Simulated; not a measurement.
# Sr2Se2Bi2, a composed functional: a self-consistent calculation at fixed positions

Program: an electronic-structure code (development build), plane waves with its own PAW datasets. The cell is a known structure type with other elements put in, at an estimated volume, with no exact symmetry. It was generated, and needn't be a real material.

## Input

Lengths are in Å, energies in eV and positions fractional. Keys for the starting density, mixing and convergence are left out.

```yaml
crystal:
  lattice:
    - [2.54688281, 4.31504841, -0.02772159]
    - [-2.52765103, 4.30394549, -0.03704591]
    - [0.01687205, -0.06766715, 9.10616685]
  atoms:
    - { symbol: Sr, position: [0.342799, 0.262949, 0.247648] }
    - { symbol: Sr, position: [0.714397, 0.670608, 0.762062] }
    - { symbol: Se, position: [0.974625, 0.009562, 0.99705] }
    - { symbol: Se, position: [0.970493, 0.026051, 0.486009] }
    - { symbol: Bi, position: [0.359234, 0.35841, 0.734076] }
    - { symbol: Bi, position: [0.632687, 0.619599, 0.248788] }
kpoints:
  mp_grid: { grid: [4, 4, 2], shift: [0.5, 0.5, 0.0] }
magnetization:
  spin_polarized: false
scf:
  occupations: { method: fermi_dirac, width: 0.0167 }
  lower_state_search: "off"
hamiltonian:
  pseudopotentials: { kind: paw }
  xc:
    exchange: { pbe: { weight: 1.0, kappa: 0.801, mu: 0.2023 } }
    correlation: pbe
basis:
  ecutwfc: 420
```

## Result

- Free energy: -42721.5100 eV per cell, -7120.2517 eV per atom (its zero depends on the PAW datasets)
- Energy extrapolated to zero smearing: -42721.5077 eV per cell
- Valence electrons: 82
- k-points at the start of the run: 16
- Spin: not polarised

Electrons near each atom are the smooth valence density's integral over a sphere (radii in Å: Sr 1.40, Se 1.40, Bi 1.40). The spheres may overlap, only waves up to 11 Å⁻¹ are summed, and the values aren't ionic charges.

| Atom | Electrons |
|---|---|
| Sr 1 | 8.18 |
| Sr 2 | 8.17 |
| Se 3 | 14.74 |
| Se 4 | 14.70 |
| Bi 5 | 12.95 |
| Bi 6 | 12.95 |

Long-wave Fourier components of the smooth valence density, as its integral over the cell times exp(-iG·r), in electrons:

| h k l | d, Å | Re | Im |
|---|---|---|---|
| 0 0 1 | 9.105 | -0.40 | -1.14 |
| 0 0 2 | 4.553 | -8.94 | 1.28 |
| 1 0 0 | 4.381 | 6.86 | 5.04 |
| 0 1 0 | 4.364 | 7.87 | -4.70 |
| 1 1 0 | 4.309 | 14.0 | 1.11 |
| 1 0 -1 | 3.955 | -4.00 | -0.67 |
| 0 1 -1 | 3.952 | -2.71 | 4.65 |
| 1 0 1 | 3.941 | 5.11 | 2.47 |
| 0 1 1 | 3.919 | 3.84 | 0.22 |
| 1 1 -1 | 3.918 | 11.9 | 2.19 |
| 1 1 1 | 3.873 | -12.2 | -2.79 |
| 0 1 -2 | 3.168 | 37.8 | -4.39 |
| 1 0 -2 | 3.164 | 39.0 | -0.03 |
| 1 1 -2 | 3.153 | 29.4 | -0.39 |

This state isn't known to be the ground state.
